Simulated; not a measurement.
# Se2HoK, r2SCAN: a self-consistent calculation at fixed positions

Program: an electronic-structure code (development build), plane waves with its own PAW datasets. The cell is a crystal's, with a point defect. It was generated, and needn't be a real material.

## Input

Lengths are in Å, energies in eV and positions fractional. Keys for the starting density, mixing and convergence are left out.

```yaml
crystal:
  lattice:
    - [2.137274, 3.610386, 0.032691]
    - [-2.119583, 3.600172, 0.042646]
    - [-2.144227, 1.278553, 7.811932]
  atoms:
    - { symbol: Se, position: [0.259219, 0.556029, 0.667466] }
    - { symbol: Se, position: [0.787459, 0.408755, 0.309463] }
    - { symbol: Ho, position: [0.528294, 0.001765, 0.500202] }
    - { symbol: K, position: [0.064854, 0.973347, 0.004855] }
kpoints:
  mp_grid: { grid: [5, 5, 3], shift: [0.5, 0.5, 0.5] }
magnetization:
  spin_polarized: false
scf:
  occupations: { method: fermi_dirac, width: 0.0553 }
  lower_state_search: standard
hamiltonian:
  pseudopotentials: { kind: paw }
  xc: r2scan
basis:
  ecutwfc: 500
```

## Result

- Free energy: -23833.7074 eV per cell, -5958.4269 eV per atom (its zero depends on the PAW datasets)
- Energy extrapolated to zero smearing: -23833.6248 eV per cell
- Valence electrons: 62
- k-points at the start of the run: 38
- Spin: not polarised

Electrons near each atom are the smooth valence density's integral over a sphere (radii in Å: Se 1.40, Ho 1.40, K 1.40). The spheres may overlap, only waves up to 11 Å⁻¹ are summed, and the values aren't ionic charges.

| Atom | Electrons |
|---|---|
| Se 1 | 15.21 |
| Se 2 | 15.18 |
| Ho 3 | 18.94 |
| K 4 | 7.81 |

Long-wave Fourier components of the smooth valence density, as its integral over the cell times exp(-iG·r), in electrons:

| h k l | d, Å | Re | Im |
|---|---|---|---|
| 0 0 1 | 7.793 | -24.3 | -1.18 |
| 0 0 2 | 3.897 | 5.90 | -2.72 |
| 1 0 0 | 3.633 | -7.34 | 0.03 |
| 0 1 1 | 3.622 | -9.70 | 0.91 |
| 1 1 0 | 3.551 | -0.15 | 1.12 |
| 1 0 -1 | 3.498 | -2.10 | 0.19 |
| 0 1 0 | 3.476 | -0.94 | -1.60 |
| 1 1 1 | 3.465 | -3.89 | -5.19 |
| 0 1 2 | 3.121 | 38.9 | 5.55 |
| 1 0 1 | 3.119 | 37.7 | -6.11 |
| 1 1 -1 | 3.040 | 33.4 | -5.24 |
| 1 1 2 | 2.884 | 2.19 | 2.23 |
| 1 0 -2 | 2.880 | 6.30 | -3.77 |
| 0 1 -1 | 2.861 | 8.35 | 1.73 |

This state isn't known to be the ground state.
